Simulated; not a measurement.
# FeAlF5, PBE: a self-consistent calculation at fixed positions

Program: an electronic-structure code (development build), plane waves with its own PAW datasets. The cell is strained, with displaced atoms. It was generated, and needn't be a real material.

## Input

Lengths are in Å, energies in eV and positions fractional. Keys for the starting density, mixing and convergence are left out.

```yaml
crystal:
  lattice:
    - [-0.037411, -0.020593, 3.656028]
    - [3.766551, -3.282321, 1.806905]
    - [3.754331, 3.222881, -1.885031]
  atoms:
    - { symbol: Fe, position: [0.993658, 0.020994, 0.023858] }
    - { symbol: Al, position: [0.010621, 0.508, 0.490169] }
    - { symbol: F, position: [0.005713, 0.742184, 0.724606] }
    - { symbol: F, position: [0.020629, 0.25859, 0.260429] }
    - { symbol: F, position: [0.460945, 0.517073, 0.47228] }
    - { symbol: F, position: [0.726884, 0.784869, 0.201679] }
    - { symbol: F, position: [0.331427, 0.21647, 0.774674] }
kpoints:
  mp_grid: { grid: [6, 4, 4], shift: [0.0, 0.5, 0.0] }
magnetization:
  spin_polarized: false
scf:
  occupations: { method: fermi_dirac }
  lower_state_search: "off"
hamiltonian:
  pseudopotentials: { kind: paw }
  xc: pbe
basis:
  ecutwfc: 420
```

## Result

- Free energy: -9062.6320 eV per cell, -1294.6617 eV per atom (its zero depends on the PAW datasets)
- Energy extrapolated to zero smearing: -9062.5132 eV per cell
- Valence electrons: 54
- k-points at the start of the run: 48
- Spin: not polarised

Electrons near each atom are the smooth valence density's integral over a sphere (radii in Å: Fe 1.40, Al 1.40, F 0.96). The spheres may overlap, only waves up to 11 Å⁻¹ are summed, and the values aren't ionic charges.

| Atom | Electrons |
|---|---|
| Fe 1 | 15.41 |
| Al 2 | 4.59 |
| F 3 | 6.75 |
| F 4 | 6.82 |
| F 5 | 6.83 |
| F 6 | 6.72 |
| F 7 | 6.71 |

Long-wave Fourier components of the smooth valence density, as its integral over the cell times exp(-iG·r), in electrons:

| h k l | d, Å | Re | Im |
|---|---|---|---|
| 0 1 0 | 4.949 | 7.83 | -0.98 |
| 0 0 1 | 4.872 | 7.23 | -3.01 |
| 0 1 1 | 3.760 | 18.8 | -2.78 |
| 1 0 -1 | 3.314 | 5.05 | 5.78 |
| 1 1 0 | 3.261 | 4.64 | 2.07 |
| 0 1 -1 | 3.242 | 18.8 | -1.20 |
| 1 1 -1 | 3.200 | 16.4 | -0.39 |
| 1 0 0 | 3.169 | 14.2 | -1.25 |
| 0 2 0 | 2.474 | -3.89 | -3.60 |
| 1 -1 -1 | 2.454 | -7.55 | 4.29 |
| 1 0 -2 | 2.449 | -5.79 | 5.91 |
| 0 0 2 | 2.436 | -3.67 | -3.48 |
| 1 2 0 | 2.424 | -5.34 | -1.46 |
| 1 1 1 | 2.393 | -7.23 | -3.20 |

This state isn't known to be the ground state.
